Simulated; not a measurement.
# Rb2PtCl6, a composed functional: a self-consistent calculation at fixed positions

Program: an electronic-structure code (development build), plane waves with its own PAW datasets. The cell matches entry 1010398 of the Crystallography Open Database, at 1.010 times its volume per atom.

## Input

Lengths are in Å, energies in eV and positions fractional. Keys for the starting density, mixing and convergence are left out.

```yaml
crystal:
  lattice:
    - [0.0, 4.957969, 4.957969]
    - [4.957969, 0.0, 4.957969]
    - [4.957969, 4.957969, 0.0]
  atoms:
    - { symbol: Rb, position: [0.25, 0.25, 0.25] }
    - { symbol: Rb, position: [0.75, 0.75, 0.75] }
    - { symbol: Pt, position: [0.0, 0.0, 0.0] }
    - { symbol: Cl, position: [0.76, 0.24, 0.24] }
    - { symbol: Cl, position: [0.24, 0.76, 0.24] }
    - { symbol: Cl, position: [0.24, 0.76, 0.76] }
    - { symbol: Cl, position: [0.76, 0.24, 0.76] }
    - { symbol: Cl, position: [0.24, 0.24, 0.76] }
    - { symbol: Cl, position: [0.76, 0.76, 0.24] }
kpoints:
  mp_grid: { grid: [3, 3, 3], shift: [0.0, 0.0, 0.0] }
magnetization:
  spin_polarized: false
scf:
  occupations: { method: fermi_dirac, width: 0.1351 }
  lower_state_search: "off"
hamiltonian:
  pseudopotentials: { kind: paw }
  xc: { exchange: { b88: 0.63, slater: 0.37 }, correlation: pbe }
basis:
  ecutwfc: 420
```

## Result

- Free energy: -25242.9825 eV per cell, -2804.7758 eV per atom (its zero depends on the PAW datasets)
- Energy extrapolated to zero smearing: -25242.9801 eV per cell
- Valence electrons: 78
- k-points at the start of the run: 4
- Spin: not polarised

Electrons near each atom are the smooth valence density's integral over a sphere (radii in Å: Rb 1.40, Pt 1.40, Cl 1.28). The spheres may overlap, only waves up to 11 Å⁻¹ are summed, and the values aren't ionic charges.

| Atom | Electrons |
|---|---|
| Rb 1 | 7.44 |
| Rb 2 | 7.44 |
| Pt 3 | 16.99 |
| Cl 4 | 6.17 |
| Cl 5 | 6.17 |
| Cl 6 | 6.17 |
| Cl 7 | 6.17 |
| Cl 8 | 6.17 |
| Cl 9 | 6.17 |

Long-wave Fourier components of the smooth valence density, as its integral over the cell times exp(-iG·r), in electrons:

| h k l | d, Å | Re | Im |
|---|---|---|---|
| 0 0 1 | 5.725 | 17.5 | 0.00 |
| 0 1 0 | 5.725 | 17.5 | 0.00 |
| 1 0 0 | 5.725 | 17.5 | 0.00 |
| 1 1 1 | 5.725 | 17.5 | 0.00 |
| 0 1 1 | 4.958 | 12.5 | 0.00 |
| 1 0 1 | 4.958 | 12.5 | 0.00 |
| 1 1 0 | 4.958 | 12.5 | 0.00 |
| 0 1 -1 | 3.506 | 13.6 | 0.00 |
| 1 0 -1 | 3.506 | 13.6 | 0.00 |
| 1 1 2 | 3.506 | 13.6 | 0.00 |
| 1 2 1 | 3.506 | 13.6 | 0.00 |
| 1 -1 0 | 3.506 | 13.6 | 0.00 |
| 2 1 1 | 3.506 | 13.6 | 0.00 |
| 0 1 2 | 2.990 | 10.2 | 0.00 |

This state isn't known to be the ground state.
